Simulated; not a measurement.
# GaC6O6, r2SCAN: a self-consistent calculation at fixed positions

Program: an electronic-structure code (development build), plane waves with its own PAW datasets. The system is an isolated atom, molecule or cluster in a periodic box.

## Input

Lengths are in Å, energies in eV and positions fractional. Keys for the starting density, mixing and convergence are left out.

```yaml
crystal:
  lattice:
    - [15.014811, 0.0, 0.0]
    - [0.0, 15.460455, 0.0]
    - [0.0, 0.0, 14.96049]
  atoms:
    - { symbol: Ga, position: [0.499726484, 0.499807072, 0.496402772] }
    - { symbol: C, position: [0.495617372, 0.390923554, 0.48666673] }
    - { symbol: O, position: [0.487141313, 0.308556471, 0.476332292] }
    - { symbol: C, position: [0.548919708, 0.508924118, 0.390791318] }
    - { symbol: O, position: [0.579129706, 0.521572968, 0.318868122] }
    - { symbol: C, position: [0.510396835, 0.618673224, 0.513857727] }
    - { symbol: O, position: [0.512638196, 0.691443529, 0.520228701] }
    - { symbol: C, position: [0.451368332, 0.486834824, 0.611741066] }
    - { symbol: O, position: [0.425292959, 0.488709371, 0.681131878] }
    - { symbol: C, position: [0.613918523, 0.490606599, 0.542187744] }
    - { symbol: O, position: [0.682285485, 0.484064356, 0.576263351] }
    - { symbol: C, position: [0.388348707, 0.518851899, 0.451345746] }
    - { symbol: O, position: [0.317714515, 0.525421946, 0.42232182] }
kpoints:
  mp_grid: { grid: [1, 1, 1], shift: [0.0, 0.0, 0.0] }
magnetization:
  spin_polarized: false
scf:
  occupations: { method: gaussian, width: 0.0134 }
  lower_state_search: "off"
hamiltonian:
  pseudopotentials: { kind: paw }
  xc: r2scan
total_charge: -1
basis:
  ecutwfc: 500
```

## Result

- Free energy: -8694.2861 eV per cell, -668.7912 eV per atom (its zero depends on the PAW datasets)
- Energy extrapolated to zero smearing: -8694.2857 eV per cell
- Valence electrons: 74
- k-points at the start of the run: 1
- Spin: not polarised

Electrons near each atom are the smooth valence density's integral over a sphere (radii in Å: Ga 1.40, C 1.06, O 0.95). The spheres may overlap, only waves up to 11 Å⁻¹ are summed, and the values aren't ionic charges.

| Atom | Electrons |
|---|---|
| Ga 1 | 14.94 |
| C 2 | 4.47 |
| O 3 | 5.79 |
| C 4 | 4.86 |
| O 5 | 5.96 |
| C 6 | 5.05 |
| O 7 | 6.06 |
| C 8 | 5.13 |
| O 9 | 6.10 |
| C 10 | 4.94 |
| O 11 | 6.02 |
| C 12 | 4.95 |
| O 13 | 6.02 |

Long-wave Fourier components of the smooth valence density, as its integral over the cell times exp(-iG·r), in electrons:

| h k l | d, Å | Re | Im |
|---|---|---|---|
| 0 1 0 | 15.460 | -62.6 | 0.91 |
| 1 0 0 | 15.015 | -61.8 | 0.33 |
| 0 0 1 | 14.960 | -61.9 | -0.64 |
| 1 1 0 | 10.771 | 50.8 | -0.91 |
| 1 -1 0 | 10.771 | 50.9 | 0.25 |
| 0 1 1 | 10.751 | 51.4 | -0.17 |
| 0 1 -1 | 10.751 | 50.6 | -1.13 |
| 1 0 1 | 10.598 | 51.7 | 0.21 |
| 1 0 -1 | 10.598 | 51.9 | -0.77 |
| 1 1 1 | 8.741 | -41.4 | 0.28 |
| 1 1 -1 | 8.741 | -41.7 | 1.08 |
| 1 -1 1 | 8.741 | -41.4 | -0.43 |
| 1 -1 -1 | 8.741 | -41.0 | 0.21 |
| 0 2 0 | 7.730 | 41.3 | -1.61 |

This state isn't known to be the ground state.
